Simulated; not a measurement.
# Ce2Si2Os2, r2SCAN: a self-consistent calculation at fixed positions

Program: an electronic-structure code (development build), plane waves with its own PAW datasets. The cell is strained, with displaced atoms. It was generated, and needn't be a real material.

## Input

Lengths are in Å, energies in eV and positions fractional. Keys for the starting density, mixing and convergence are left out.

```yaml
crystal:
  lattice:
    - [4.125618, -0.071973, -0.04248]
    - [-0.071973, 4.113559, -0.106353]
    - [-0.070916, -0.177545, 6.893418]
  atoms:
    - { symbol: Ce, position: [0.310423, 0.208978, 0.683549] }
    - { symbol: Ce, position: [0.799191, 0.735987, 0.320682] }
    - { symbol: Si, position: [0.25441, 0.261763, 0.196405] }
    - { symbol: Si, position: [0.697748, 0.747926, 0.820311] }
    - { symbol: Os, position: [0.767781, 0.277026, 0.014014] }
    - { symbol: Os, position: [0.238959, 0.746645, 0.00583] }
kpoints:
  mp_grid: { grid: [5, 5, 3], shift: [0.5, 0.5, 0.5] }
magnetization:
  spin_polarized: true
scf:
  occupations: { method: fermi_dirac }
hamiltonian:
  pseudopotentials: { kind: paw }
  xc: r2scan
basis:
  ecutwfc: 500
```

## Result

- Free energy: -37255.8974 eV per cell, -6209.3162 eV per atom (its zero depends on the PAW datasets)
- Energy extrapolated to zero smearing: -37255.7834 eV per cell
- Valence electrons: 64
- k-points at the start of the run: 38
- Spin: collinear
- Total spin moment of the cell: about 1.6 μB

Electrons near each atom are the smooth valence density's integral over a sphere (radii in Å: Ce 1.40, Si 1.40, Os 1.40). The spheres may overlap, only waves up to 11 Å⁻¹ are summed, and the values aren't ionic charges. The spin moments are the program's own, from other spheres that don't overlap.

| Atom | Electrons | Spin moment, μB |
|---|---|---|
| Ce 1 | 9.48 | 0.71 |
| Ce 2 | 9.51 | 0.63 |
| Si 3 | 4.03 | -0.01 |
| Si 4 | 4.06 | 0.00 |
| Os 5 | 15.28 | -0.05 |
| Os 6 | 15.27 | -0.04 |

Long-wave Fourier components of the smooth valence density, as its integral over the cell times exp(-iG·r), in electrons:

| h k l | d, Å | Re | Im |
|---|---|---|---|
| 0 0 1 | 6.885 | 22.9 | -1.81 |
| 1 0 0 | 4.123 | 0.87 | 0.02 |
| 0 1 0 | 4.107 | -1.28 | 0.38 |
| 0 1 -1 | 3.611 | -9.52 | -2.02 |
| 1 0 -1 | 3.572 | -5.86 | 4.16 |
| 1 0 1 | 3.504 | 9.33 | -4.35 |
| 0 1 1 | 3.449 | 4.31 | 2.22 |
| 0 0 2 | 3.443 | 10.7 | -2.14 |
| 1 -1 0 | 2.963 | -8.28 | -4.89 |
| 1 1 0 | 2.859 | 6.96 | -0.51 |
| 1 -1 1 | 2.744 | -18.3 | 1.31 |
| 0 1 -2 | 2.709 | 5.43 | 1.06 |
| 1 -1 -1 | 2.701 | -18.9 | 0.10 |
| 1 1 -1 | 2.690 | 17.8 | -1.12 |

This state isn't known to be the ground state. An open f shell has many self-consistent states, and a run often ends in a higher one.
